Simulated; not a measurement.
# SiK2F6, PBE: a self-consistent calculation at fixed positions

Program: an electronic-structure code (development build), plane waves with its own PAW datasets. The cell is strained, with displaced atoms. It was generated, and needn't be a real material.

## Input

Lengths are in Å, energies in eV and positions fractional. Keys for the starting density, mixing and convergence are left out.

```yaml
crystal:
  lattice:
    - [-0.012104, 4.101173, 4.045381]
    - [4.007778, 0.004753, 4.028524]
    - [4.002297, 4.078835, 0.010234]
  atoms:
    - { symbol: Si, position: [0.968373, 0.991972, 0.013236] }
    - { symbol: K, position: [0.262891, 0.226934, 0.251889] }
    - { symbol: K, position: [0.766537, 0.752708, 0.741926] }
    - { symbol: F, position: [0.797132, 0.207226, 0.170545] }
    - { symbol: F, position: [0.201787, 0.819485, 0.210989] }
    - { symbol: F, position: [0.203069, 0.784821, 0.815628] }
    - { symbol: F, position: [0.79706, 0.222902, 0.799888] }
    - { symbol: F, position: [0.216961, 0.209779, 0.797956] }
    - { symbol: F, position: [0.803553, 0.791079, 0.218497] }
kpoints:
  mp_grid: { grid: [4, 4, 4], shift: [0.0, 0.0, 0.5] }
magnetization:
  spin_polarized: false
scf:
  occupations: { method: fermi_dirac }
  lower_state_search: "off"
hamiltonian:
  pseudopotentials: { kind: paw }
  xc: pbe
basis:
  ecutwfc: 420
```

## Result

- Free energy: -8570.9608 eV per cell, -952.3290 eV per atom (its zero depends on the PAW datasets)
- Energy extrapolated to zero smearing: -8570.9608 eV per cell
- Valence electrons: 64
- k-points at the start of the run: 32
- Spin: not polarised

Electrons near each atom are the smooth valence density's integral over a sphere (radii in Å: Si 1.40, K 1.40, F 0.96). The spheres may overlap, only waves up to 11 Å⁻¹ are summed, and the values aren't ionic charges.

| Atom | Electrons |
|---|---|
| Si 1 | 10.30 |
| K 2 | 7.83 |
| K 3 | 7.82 |
| F 4 | 6.94 |
| F 5 | 6.79 |
| F 6 | 6.83 |
| F 7 | 6.87 |
| F 8 | 6.75 |
| F 9 | 6.93 |

Long-wave Fourier components of the smooth valence density, as its integral over the cell times exp(-iG·r), in electrons:

| h k l | d, Å | Re | Im |
|---|---|---|---|
| 1 0 0 | 4.688 | 13.1 | -0.02 |
| 1 1 1 | 4.670 | 13.1 | -0.50 |
| 0 1 0 | 4.662 | 13.2 | -0.35 |
| 0 0 1 | 4.654 | 13.9 | -0.15 |
| 1 0 1 | 4.088 | 3.32 | 0.52 |
| 1 1 0 | 4.032 | 3.12 | 0.19 |
| 0 1 1 | 4.011 | 4.39 | -4.49 |
| 2 1 1 | 2.880 | 3.10 | 3.17 |
| 1 -1 0 | 2.869 | 3.07 | -3.01 |
| 0 1 -1 | 2.861 | 2.55 | 0.78 |
| 1 1 2 | 2.857 | 5.11 | -0.66 |
| 1 0 -1 | 2.846 | 3.88 | 0.05 |
| 1 2 1 | 2.841 | 2.85 | -2.13 |
| 2 0 1 | 2.465 | -2.90 | -0.04 |

This state isn't known to be the ground state.
